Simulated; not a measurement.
# Sb4Yb2Mg4, PBE: a self-consistent calculation at fixed positions

Program: an electronic-structure code (development build), plane waves with its own PAW datasets. The cell is strained, with displaced atoms. It was generated, and needn't be a real material.

## Input

Lengths are in Å, energies in eV and positions fractional. Keys for the starting density, mixing and convergence are left out.

```yaml
crystal:
  lattice:
    - [7.055859, 4.029773, -0.053154]
    - [-2.349055, 4.024753, 0.009669]
    - [-0.050934, -0.011303, 7.635824]
  atoms:
    - { symbol: Sb, position: [0.36264, 0.039766, 0.253933] }
    - { symbol: Sb, position: [0.850433, 0.496327, 0.241525] }
    - { symbol: Sb, position: [0.163549, 0.462197, 0.77516] }
    - { symbol: Sb, position: [0.65966, 0.048767, 0.744174] }
    - { symbol: Yb, position: [0.016714, 0.96057, 0.982484] }
    - { symbol: Yb, position: [0.520019, 0.491862, 0.006355] }
    - { symbol: Mg, position: [0.31578, 0.989637, 0.621705] }
    - { symbol: Mg, position: [0.844168, 0.482172, 0.641164] }
    - { symbol: Mg, position: [0.157335, 0.487922, 0.363997] }
    - { symbol: Mg, position: [0.659493, 0.008579, 0.367808] }
kpoints:
  mp_grid: { grid: [3, 4, 3], shift: [0.5, 0.5, 0.0] }
magnetization:
  spin_polarized: false
scf:
  occupations: { method: fermi_dirac }
  lower_state_search: "off"
hamiltonian:
  pseudopotentials: { kind: paw }
  xc: pbe
basis:
  ecutwfc: 420
```

## Result

- Free energy: -61229.1281 eV per cell, -6122.9128 eV per atom (its zero depends on the PAW datasets)
- Energy extrapolated to zero smearing: -61229.0706 eV per cell
- Valence electrons: 148
- k-points at the start of the run: 18
- Spin: not polarised

Electrons near each atom are the smooth valence density's integral over a sphere (radii in Å: Sb 1.40, Yb 1.40, Mg 1.40). The spheres may overlap, only waves up to 11 Å⁻¹ are summed, and the values aren't ionic charges.

| Atom | Electrons |
|---|---|
| Sb 1 | 13.30 |
| Sb 2 | 13.26 |
| Sb 3 | 13.28 |
| Sb 4 | 13.27 |
| Yb 5 | 22.00 |
| Yb 6 | 21.98 |
| Mg 7 | 8.87 |
| Mg 8 | 8.93 |
| Mg 9 | 8.89 |
| Mg 10 | 8.96 |

Long-wave Fourier components of the smooth valence density, as its integral over the cell times exp(-iG·r), in electrons:

| h k l | d, Å | Re | Im |
|---|---|---|---|
| 1 0 0 | 8.125 | 0.48 | 0.25 |
| 0 0 1 | 7.635 | 21.6 | 1.16 |
| 1 0 -1 | 5.601 | 0.52 | -4.62 |
| 1 0 1 | 5.528 | 2.12 | 4.86 |
| 0 1 0 | 4.660 | -1.11 | -7.22 |
| 2 0 0 | 4.062 | 7.29 | -8.34 |
| 1 -1 0 | 4.059 | -4.18 | -10.7 |
| 1 1 0 | 4.026 | -3.33 | 3.10 |
| 0 1 1 | 3.985 | -2.51 | 6.80 |
| 0 1 -1 | 3.970 | -6.33 | 1.80 |
| 0 0 2 | 3.818 | -8.49 | 4.59 |
| 2 0 -1 | 3.606 | 25.2 | -4.05 |
| 1 -1 -1 | 3.599 | 59.5 | -9.14 |
| 1 -1 1 | 3.569 | 31.0 | -7.48 |

This state isn't known to be the ground state.
